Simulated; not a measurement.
# K4Mg4F11, r2SCAN: a self-consistent calculation at fixed positions

Program: an electronic-structure code (development build), plane waves with its own PAW datasets. The cell is a crystal's, with a point defect. It was generated, and needn't be a real material.

## Input

Lengths are in Å, energies in eV and positions fractional. Keys for the starting density, mixing and convergence are left out.

```yaml
crystal:
  lattice:
    - [8.186597, 0.037211, 0.064663]
    - [0.037211, 7.995222, -0.24316]
    - [0.032332, -0.12158, 3.971687]
  atoms:
    - { symbol: K, position: [0.249092, 0.246708, 0.504273] }
    - { symbol: K, position: [0.249374, 0.744089, 0.525774] }
    - { symbol: K, position: [0.759874, 0.267912, 0.488027] }
    - { symbol: K, position: [0.746747, 0.74227, 0.512436] }
    - { symbol: Mg, position: [0.013449, 0.98832, 0.003247] }
    - { symbol: Mg, position: [0.999119, 0.49707, 0.030678] }
    - { symbol: Mg, position: [0.502838, 0.015545, 0.994026] }
    - { symbol: Mg, position: [0.506192, 0.502603, 0.010327] }
    - { symbol: F, position: [0.237103, 0.988342, 0.988678] }
    - { symbol: F, position: [0.246802, 0.486027, 0.014383] }
    - { symbol: F, position: [0.760461, 0.990781, 0.990804] }
    - { symbol: F, position: [0.755148, 0.513325, 0.016499] }
    - { symbol: F, position: [0.014827, 0.258299, 0.007207] }
    - { symbol: F, position: [0.986633, 0.756016, 0.015578] }
    - { symbol: F, position: [0.507677, 0.260462, 0.039688] }
    - { symbol: F, position: [0.482015, 0.753526, 2.3e-05] }
    - { symbol: F, position: [0.006943, 0.000135, 0.490062] }
    - { symbol: F, position: [0.001689, 0.50989, 0.514229] }
    - { symbol: F, position: [0.499309, 0.007412, 0.485139] }
kpoints:
  mp_grid: { grid: [3, 3, 5], shift: [0.5, 0.0, 0.0] }
magnetization:
  spin_polarized: false
scf:
  occupations: { method: fermi_dirac }
  lower_state_search: "off"
hamiltonian:
  pseudopotentials: { kind: paw }
  xc: r2scan
basis:
  ecutwfc: 500
```

## Result

- Free energy: -22814.0683 eV per cell, -1200.7404 eV per atom (its zero depends on the PAW datasets)
- Energy extrapolated to zero smearing: -22814.0415 eV per cell
- Valence electrons: 153
- k-points at the start of the run: 23
- Spin: not polarised

Electrons near each atom are the smooth valence density's integral over a sphere (radii in Å: K 1.40, Mg 1.40, F 0.96). The spheres may overlap, only waves up to 11 Å⁻¹ are summed, and the values aren't ionic charges.

| Atom | Electrons |
|---|---|
| K 1 | 7.86 |
| K 2 | 7.86 |
| K 3 | 7.85 |
| K 4 | 7.86 |
| Mg 5 | 10.16 |
| Mg 6 | 9.90 |
| Mg 7 | 9.55 |
| Mg 8 | 9.35 |
| F 9 | 6.79 |
| F 10 | 6.76 |
| F 11 | 6.76 |
| F 12 | 6.78 |
| F 13 | 6.78 |
| F 14 | 6.79 |
| F 15 | 6.78 |
| F 16 | 6.76 |
| F 17 | 6.79 |
| F 18 | 6.79 |
| F 19 | 6.78 |

Long-wave Fourier components of the smooth valence density, as its integral over the cell times exp(-iG·r), in electrons:

| h k l | d, Å | Re | Im |
|---|---|---|---|
| 1 0 0 | 8.185 | 8.62 | -1.14 |
| 0 1 0 | 7.984 | 4.95 | 0.84 |
| 1 1 0 | 5.744 | -6.92 | -0.83 |
| 1 -1 0 | 5.687 | -4.58 | -3.56 |
| 2 0 0 | 4.093 | 24.9 | -1.74 |
| 0 2 0 | 3.992 | 24.9 | 2.29 |
| 0 0 1 | 3.966 | 37.1 | -3.94 |
| 2 1 0 | 3.657 | 3.47 | -2.67 |
| 0 1 -1 | 3.641 | -2.15 | -1.88 |
| 2 -1 0 | 3.627 | 9.63 | -0.58 |
| 1 2 0 | 3.602 | 7.84 | 3.28 |
| 1 0 1 | 3.592 | -3.61 | -0.38 |
| 1 -2 0 | 3.574 | 5.88 | -3.00 |
| 1 0 -1 | 3.546 | -6.23 | -0.23 |

This state isn't known to be the ground state.
